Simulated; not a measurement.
# Ga2Te4Si2, r2SCAN: a self-consistent calculation at fixed positions

Program: an electronic-structure code (development build), plane waves with its own PAW datasets. The cell is a known structure type with other elements put in, at an estimated volume, with no exact symmetry. It was generated, and needn't be a real material.

## Input

Lengths are in Å, energies in eV and positions fractional. Keys for the starting density, mixing and convergence are left out.

```yaml
crystal:
  lattice:
    - [0.0025286, -0.14167147, 6.72538789]
    - [4.12164304, -4.2089258, 3.45121983]
    - [4.03093401, 4.12074436, -3.4481153]
  atoms:
    - { symbol: Ga, position: [0.728233, 0.477783, 0.48129] }
    - { symbol: Ga, position: [0.265055, 0.506492, 0.517578] }
    - { symbol: Te, position: [0.666662, 0.503444, 0.832448] }
    - { symbol: Te, position: [0.158719, 0.178794, 0.506756] }
    - { symbol: Te, position: [0.293754, 0.502967, 0.133678] }
    - { symbol: Te, position: [0.850393, 0.797989, 0.512225] }
    - { symbol: Si, position: [0.308502, 0.965256, 0.035269] }
    - { symbol: Si, position: [0.749594, 0.988161, 0.957748] }
kpoints:
  mp_grid: { grid: [4, 3, 3], shift: [0.0, 0.5, 0.5] }
magnetization:
  spin_polarized: false
scf:
  occupations: { method: fermi_dirac }
  lower_state_search: "off"
hamiltonian:
  pseudopotentials: { kind: paw }
  xc: r2scan
basis:
  ecutwfc: 500
```

## Result

- Free energy: -36834.6859 eV per cell, -4604.3357 eV per atom (its zero depends on the PAW datasets)
- Energy extrapolated to zero smearing: -36834.6188 eV per cell
- Valence electrons: 98
- k-points at the start of the run: 19
- Spin: not polarised

Electrons near each atom are the smooth valence density's integral over a sphere (radii in Å: Ga 1.40, Te 1.40, Si 1.40). The spheres may overlap, only waves up to 11 Å⁻¹ are summed, and the values aren't ionic charges.

| Atom | Electrons |
|---|---|
| Ga 1 | 12.26 |
| Ga 2 | 12.34 |
| Te 3 | 14.22 |
| Te 4 | 14.18 |
| Te 5 | 14.11 |
| Te 6 | 14.21 |
| Si 7 | 2.56 |
| Si 8 | 2.56 |

Long-wave Fourier components of the smooth valence density, as its integral over the cell times exp(-iG·r), in electrons:

| h k l | d, Å | Re | Im |
|---|---|---|---|
| 0 1 0 | 5.838 | -34.7 | 0.91 |
| 0 0 1 | 5.713 | -28.8 | 3.30 |
| 1 1 -1 | 5.304 | -0.10 | 1.45 |
| 1 1 0 | 5.186 | -0.54 | 0.73 |
| 1 0 -1 | 5.185 | -0.52 | -0.24 |
| 1 0 0 | 5.089 | 1.22 | -1.58 |
| 0 1 -1 | 4.090 | 2.71 | 2.03 |
| 0 1 1 | 4.076 | 1.44 | 0.38 |
| 2 1 -1 | 3.360 | 19.9 | 3.00 |
| 1 2 -1 | 3.287 | 33.8 | 3.67 |
| 1 2 0 | 3.254 | -32.7 | -3.57 |
| 1 1 -2 | 3.241 | -31.0 | 0.16 |
| 1 0 -2 | 3.210 | 33.1 | -0.89 |
| 1 -1 -1 | 3.202 | -28.1 | 0.35 |

This state isn't known to be the ground state.
